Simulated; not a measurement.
# AuB, r2SCAN: a self-consistent calculation at fixed positions

Program: an electronic-structure code (development build), plane waves with its own PAW datasets. The cell is a known structure type with other elements put in, at an estimated volume, with no exact symmetry. It was generated, and needn't be a real material.

## Input

Lengths are in Å, energies in eV and positions fractional. Keys for the starting density, mixing and convergence are left out.

```yaml
crystal:
  lattice:
    - [2.93696602, -0.00174226, -0.00153432]
    - [-0.00174226, 2.93788863, 2.624e-05]
    - [-0.00153432, 2.624e-05, 2.94057873]
  atoms:
    - { symbol: Au, position: [0.033104, 0.025797, 0.025547] }
    - { symbol: B, position: [0.489488, 0.468083, 0.454505] }
kpoints:
  mp_grid: { grid: [6, 6, 6], shift: [0.0, 0.5, 0.0] }
magnetization:
  spin_polarized: false
scf:
  occupations: { method: fermi_dirac }
  lower_state_search: "off"
hamiltonian:
  pseudopotentials: { kind: paw }
  xc: r2scan
basis:
  ecutwfc: 500
```

## Result

- Free energy: -13317.2630 eV per cell, -6658.6315 eV per atom (its zero depends on the PAW datasets)
- Energy extrapolated to zero smearing: -13317.2509 eV per cell
- Valence electrons: 22
- k-points at the start of the run: 108
- Spin: not polarised

Electrons near each atom are the smooth valence density's integral over a sphere (radii in Å: Au 1.40, B 1.15). The spheres may overlap, only waves up to 11 Å⁻¹ are summed, and the values aren't ionic charges.

| Atom | Electrons |
|---|---|
| Au 1 | 18.02 |
| B 2 | 2.45 |

Long-wave Fourier components of the smooth valence density, as its integral over the cell times exp(-iG·r), in electrons:

| h k l | d, Å | Re | Im |
|---|---|---|---|
| 0 0 1 | 2.941 | 10.1 | -2.20 |
| 0 1 0 | 2.938 | 10.1 | -2.11 |
| 1 0 0 | 2.937 | 10.0 | -2.47 |
| 1 0 -1 | 2.079 | 7.95 | -0.45 |
| 0 1 1 | 2.078 | 7.51 | -2.22 |
| 0 1 -1 | 2.078 | 7.96 | -0.05 |
| 1 -1 0 | 2.078 | 7.95 | -0.40 |
| 1 0 1 | 2.077 | 7.41 | -2.59 |
| 1 1 0 | 2.076 | 7.41 | -2.63 |
| 1 -1 -1 | 1.698 | 4.98 | 0.63 |
| 1 -1 1 | 1.697 | 4.88 | -1.07 |
| 1 1 -1 | 1.696 | 4.87 | -1.06 |
| 1 1 1 | 1.695 | 4.33 | -2.63 |
| 0 0 2 | 1.470 | 3.38 | -1.11 |

This state isn't known to be the ground state.
